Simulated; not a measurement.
# NSc, PBE: a self-consistent calculation at fixed positions

Program: an electronic-structure code (development build), plane waves with its own PAW datasets. The cell is a known structure type with other elements put in, then strained and with its atoms displaced. It was generated, and needn't be a real material.

## Input

Lengths are in Å, energies in eV and positions fractional. Keys for the starting density, mixing and convergence are left out.

```yaml
crystal:
  lattice:
    - [0.002795, 2.293079, 2.273379]
    - [2.220488, -0.002025, 2.278199]
    - [2.234024, 2.311435, -0.015561]
  atoms:
    - { symbol: "N", position: [0.500964, 0.503805, 0.489036] }
    - { symbol: Sc, position: [0.024635, 0.9961, 0.939702] }
kpoints:
  mp_grid: { grid: [7, 7, 7], shift: [0.0, 0.5, 0.0] }
magnetization:
  spin_polarized: false
scf:
  occupations: { method: fermi_dirac }
  lower_state_search: "off"
hamiltonian:
  pseudopotentials: { kind: paw }
  xc: pbe
basis:
  ecutwfc: 420
```

## Result

- Free energy: -2523.5638 eV per cell, -1261.7819 eV per atom (its zero depends on the PAW datasets)
- Energy extrapolated to zero smearing: -2523.5635 eV per cell
- Valence electrons: 16
- k-points at the start of the run: 172
- Spin: not polarised

Electrons near each atom are the smooth valence density's integral over a sphere (radii in Å: N 1.02, Sc 1.40). The spheres may overlap, only waves up to 11 Å⁻¹ are summed, and the values aren't ionic charges.

| Atom | Electrons |
|---|---|
| N 1 | 4.90 |
| Sc 2 | 9.93 |

Long-wave Fourier components of the smooth valence density, as the integral over the cell of the density times exp(-iG·r), in electrons:

| h k l | d, Å | Re | Im |
|---|---|---|---|
| 0 0 1 | 2.639 | 2.14 | 1.89 |
| 0 1 0 | 2.618 | 2.52 | 0.21 |
| 1 1 1 | 2.616 | 2.35 | 1.27 |
| 1 0 0 | 2.612 | 2.45 | -0.85 |
| 1 0 1 | 2.303 | 7.41 | 1.24 |
| 1 1 0 | 2.284 | 7.41 | -0.70 |
| 0 1 1 | 2.226 | 6.79 | 1.92 |
| 0 1 -1 | 1.629 | 3.96 | -1.11 |
| 2 1 1 | 1.614 | 4.04 | 0.30 |
| 1 1 2 | 1.606 | 3.46 | 1.74 |
| 1 0 -1 | 1.598 | 3.56 | -1.47 |
| 1 -1 0 | 1.595 | 3.87 | -0.45 |
| 1 2 1 | 1.590 | 3.79 | 0.74 |
| 1 0 2 | 1.390 | 0.85 | 1.02 |

This state isn't known to be the ground state.
